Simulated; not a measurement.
# F2Sb2Cl2Pb4, r2SCAN: a self-consistent calculation at fixed positions

Program: an electronic-structure code (development build), plane waves with its own PAW datasets. The cell is a known structure type with other elements put in, at an estimated volume. It was generated, and needn't be a real material.

## Input

Lengths are in Å, energies in eV and positions fractional. Keys for the starting density, mixing and convergence are left out.

```yaml
crystal:
  lattice:
    - [-6.128416, 0.0, 0.0]
    - [0.0, -6.101567, 0.0]
    - [0.0, 3.050783, 6.680731]
  atoms:
    - { symbol: F, position: [0.5, 0.25, 0.5] }
    - { symbol: F, position: [0.5, 0.75, 0.5] }
    - { symbol: Sb, position: [0.0, 0.25, 0.5] }
    - { symbol: Sb, position: [0.0, 0.75, 0.5] }
    - { symbol: Cl, position: [0.7773, 0.25, 0.0] }
    - { symbol: Cl, position: [0.2227, 0.75, 0.0] }
    - { symbol: Pb, position: [0.77954, 0.89651, 0.29302] }
    - { symbol: Pb, position: [0.22046, 0.39651, 0.29302] }
    - { symbol: Pb, position: [0.77954, 0.60349, 0.70698] }
    - { symbol: Pb, position: [0.22046, 0.10349, 0.70698] }
kpoints:
  mp_grid: { grid: [3, 3, 3], shift: [0.0, 0.0, 0.5] }
magnetization:
  spin_polarized: false
scf:
  occupations: { method: fermi_dirac }
  lower_state_search: "off"
hamiltonian:
  pseudopotentials: { kind: paw }
  xc: r2scan
basis:
  ecutwfc: 500
```

## Result

- Free energy: -64460.9193 eV per cell, -6446.0919 eV per atom (its zero depends on the PAW datasets)
- Energy extrapolated to zero smearing: -64460.8490 eV per cell
- Valence electrons: 114
- k-points at the start of the run: 8
- Spin: not polarised

Electrons near each atom are the smooth valence density's integral over a sphere (radii in Å: F 0.96, Sb 1.40, Cl 1.28, Pb 1.40). The spheres may overlap, only waves up to 11 Å⁻¹ are summed, and the values aren't ionic charges.

| Atom | Electrons |
|---|---|
| F 1 | 6.67 |
| F 2 | 6.67 |
| Sb 3 | 13.95 |
| Sb 4 | 13.95 |
| Cl 5 | 6.15 |
| Cl 6 | 6.15 |
| Pb 7 | 12.21 |
| Pb 8 | 12.21 |
| Pb 9 | 12.21 |
| Pb 10 | 12.21 |

Long-wave Fourier components of the smooth valence density, as its integral over the cell times exp(-iG·r), in electrons:

| h k l | d, Å | Re | Im |
|---|---|---|---|
| 0 0 1 | 6.681 | -40.0 | 0.00 |
| 1 0 0 | 6.128 | 23.0 | 0.00 |
| 1 0 1 | 4.516 | -10.7 | 0.00 |
| 1 0 -1 | 4.516 | -10.7 | 0.00 |
| 1 1 0 | 4.114 | -13.2 | 0.00 |
| 1 1 -1 | 4.114 | -13.2 | 0.00 |
| 1 -1 0 | 4.114 | 13.2 | 0.00 |
| 1 -1 1 | 4.114 | 13.2 | 0.00 |
| 0 0 2 | 3.340 | 10.9 | 0.00 |
| 1 1 -2 | 3.102 | 35.4 | 0.00 |
| 1 -1 2 | 3.102 | -35.4 | 0.00 |
| 1 1 1 | 3.102 | 35.4 | 0.00 |
| 1 -1 -1 | 3.102 | -35.4 | 0.00 |
| 2 0 0 | 3.064 | -5.92 | 0.00 |

This state isn't known to be the ground state.
